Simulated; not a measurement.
# S4Cu2Al2, PBE: a self-consistent calculation at fixed positions

Program: an electronic-structure code (development build), plane waves with its own PAW datasets. The cell is a known structure type with other elements put in, at an estimated volume. It was generated, and needn't be a real material.

## Input

Lengths are in Å, energies in eV and positions fractional. Keys for the starting density, mixing and convergence are left out.

```yaml
crystal:
  lattice:
    - [0.0, 5.308584, 0.0]
    - [5.308584, 0.0, 0.0]
    - [2.654292, 2.654292, -5.16115]
  atoms:
    - { symbol: S, position: [0.375, 0.385, 0.75] }
    - { symbol: S, position: [0.615, 0.125, 0.25] }
    - { symbol: S, position: [0.875, 0.865, 0.75] }
    - { symbol: S, position: [0.135, 0.625, 0.25] }
    - { symbol: Cu, position: [0.0, 0.0, 0.0] }
    - { symbol: Cu, position: [0.75, 0.25, 0.5] }
    - { symbol: Al, position: [0.5, 0.5, 0.0] }
    - { symbol: Al, position: [0.25, 0.75, 0.5] }
kpoints:
  mp_grid: { grid: [4, 4, 4], shift: [0.0, 0.0, 0.0] }
magnetization:
  spin_polarized: false
scf:
  occupations: { method: gaussian, width: 0.2585 }
  lower_state_search: "off"
hamiltonian:
  pseudopotentials: { kind: paw }
  xc: pbe
basis:
  ecutwfc: 420
```

## Result

- Free energy: -17940.0740 eV per cell, -2242.5092 eV per atom (its zero depends on the PAW datasets)
- Energy extrapolated to zero smearing: -17940.0740 eV per cell
- Valence electrons: 68
- k-points at the start of the run: 13
- Spin: not polarised

Electrons near each atom are the smooth valence density's integral over a sphere (radii in Å: S 1.32, Cu 1.40, Al 1.40). The spheres may overlap, only waves up to 11 Å⁻¹ are summed, and the values aren't ionic charges.

| Atom | Electrons |
|---|---|
| S 1 | 5.58 |
| S 2 | 5.58 |
| S 3 | 5.58 |
| S 4 | 5.58 |
| Cu 5 | 18.78 |
| Cu 6 | 18.78 |
| Al 7 | 2.60 |
| Al 8 | 2.60 |

Long-wave Fourier components of the smooth valence density, as its integral over the cell times exp(-iG·r), in electrons:

| h k l | d, Å | Re | Im |
|---|---|---|---|
| 0 1 0 | 4.721 | 15.0 | -15.0 |
| 0 1 1 | 4.721 | 15.0 | 15.0 |
| 1 0 0 | 4.721 | 15.0 | 15.0 |
| 1 0 1 | 4.721 | 15.0 | -15.0 |
| 1 1 0 | 3.036 | 30.3 | 10.8 |
| 1 1 2 | 3.036 | 30.3 | -10.8 |
| 1 -1 1 | 3.036 | 30.3 | 10.8 |
| 1 -1 -1 | 3.036 | 30.3 | -10.8 |
| 0 1 2 | 2.887 | 14.2 | -14.2 |
| 0 1 -1 | 2.887 | 14.2 | 14.2 |
| 1 0 2 | 2.887 | 14.2 | 14.2 |
| 1 0 -1 | 2.887 | 14.2 | -14.2 |
| 0 2 1 | 2.654 | 19.7 | 0.00 |
| 2 0 1 | 2.654 | 19.7 | 0.00 |

This state isn't known to be the ground state.
